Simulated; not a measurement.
# Sn9Y3, r2SCAN: a self-consistent calculation at fixed positions

Program: an electronic-structure code (development build), plane waves with its own PAW datasets. The cell is a slab in vacuum. It was generated, and needn't be a real material.

## Input

Lengths are in Å, energies in eV and positions fractional. Keys for the starting density, mixing and convergence are left out.

```yaml
crystal:
  lattice:
    - [4.773983, 0.0, 0.0]
    - [-0.038898, 6.566298, 0.0]
    - [0.0, 0.0, 25.84783337]
  atoms:
    - { symbol: Sn, position: [0.529701, 0.911114, 0.41082284] }
    - { symbol: Sn, position: [0.508099, 0.382992, 0.52853424] }
    - { symbol: Sn, position: [0.505138, 0.814544, 0.67115232] }
    - { symbol: Sn, position: [0.466498, 0.323785, 0.40438205] }
    - { symbol: Sn, position: [0.509907, 0.85679, 0.53846918] }
    - { symbol: Sn, position: [0.491604, 0.313506, 0.63690199] }
    - { symbol: Sn, position: [0.89319, 0.624479, 0.32884768] }
    - { symbol: Sn, position: [0.980681, 0.103814, 0.47146738] }
    - { symbol: Sn, position: [0.968145, 0.5793, 0.6061247] }
    - { symbol: "Y", position: [0.055268, 0.135609, 0.33802182] }
    - { symbol: "Y", position: [0.917156, 0.616195, 0.46969841] }
    - { symbol: "Y", position: [0.956677, 0.097667, 0.60742567] }
kpoints:
  mp_grid: { grid: [4, 3, 1], shift: [0.5, 0.5, 0.0] }
magnetization:
  spin_polarized: false
scf:
  occupations: { method: methfessel_paxton, width: 0.0993 }
  lower_state_search: "off"
hamiltonian:
  pseudopotentials: { kind: paw }
  xc: r2scan
efield:
  axis: 3
  dipole_correction: true
basis:
  ecutwfc: 500
```

## Result

- Free energy: -65926.2921 eV per cell, -5493.8577 eV per atom (its zero depends on the PAW datasets)
- Energy extrapolated to zero smearing: -65926.2918 eV per cell
- Valence electrons: 159
- k-points at the start of the run: 6
- Spin: not polarised

Electrons near each atom are the smooth valence density's integral over a sphere (radii in Å: Sn 1.40, Y 1.40). The spheres may overlap, only waves up to 11 Å⁻¹ are summed, and the values aren't ionic charges.

| Atom | Electrons |
|---|---|
| Sn 1 | 12.32 |
| Sn 2 | 12.30 |
| Sn 3 | 12.08 |
| Sn 4 | 12.33 |
| Sn 5 | 12.22 |
| Sn 6 | 12.40 |
| Sn 7 | 12.07 |
| Sn 8 | 12.24 |
| Sn 9 | 12.20 |
| Y 10 | 8.74 |
| Y 11 | 8.85 |
| Y 12 | 8.88 |

Long-wave Fourier components of the smooth valence density, as its integral over the cell times exp(-iG·r), in electrons:

| h k l | d, Å | Re | Im |
|---|---|---|---|
| 0 0 1 | 25.848 | -122 | 2.71 |
| 0 0 2 | 12.924 | 41.7 | -4.93 |
| 0 0 3 | 8.616 | 20.4 | 4.30 |
| 0 1 0 | 6.566 | 0.19 | -1.86 |
| 0 0 4 | 6.462 | -30.6 | 0.93 |
| 0 1 1 | 6.364 | -4.55 | 3.25 |
| 0 1 -1 | 6.364 | 2.30 | 5.89 |
| 0 1 2 | 5.854 | 6.87 | -1.09 |
| 0 1 -2 | 5.854 | -0.81 | -14.1 |
| 0 1 3 | 5.223 | -6.22 | -9.48 |
| 0 1 -3 | 5.223 | -1.95 | 15.9 |
| 0 0 5 | 5.170 | 5.82 | -8.06 |
| 1 0 0 | 4.774 | -13.8 | 14.5 |
| 1 0 1 | 4.694 | 14.1 | -27.3 |

This state isn't known to be the ground state.
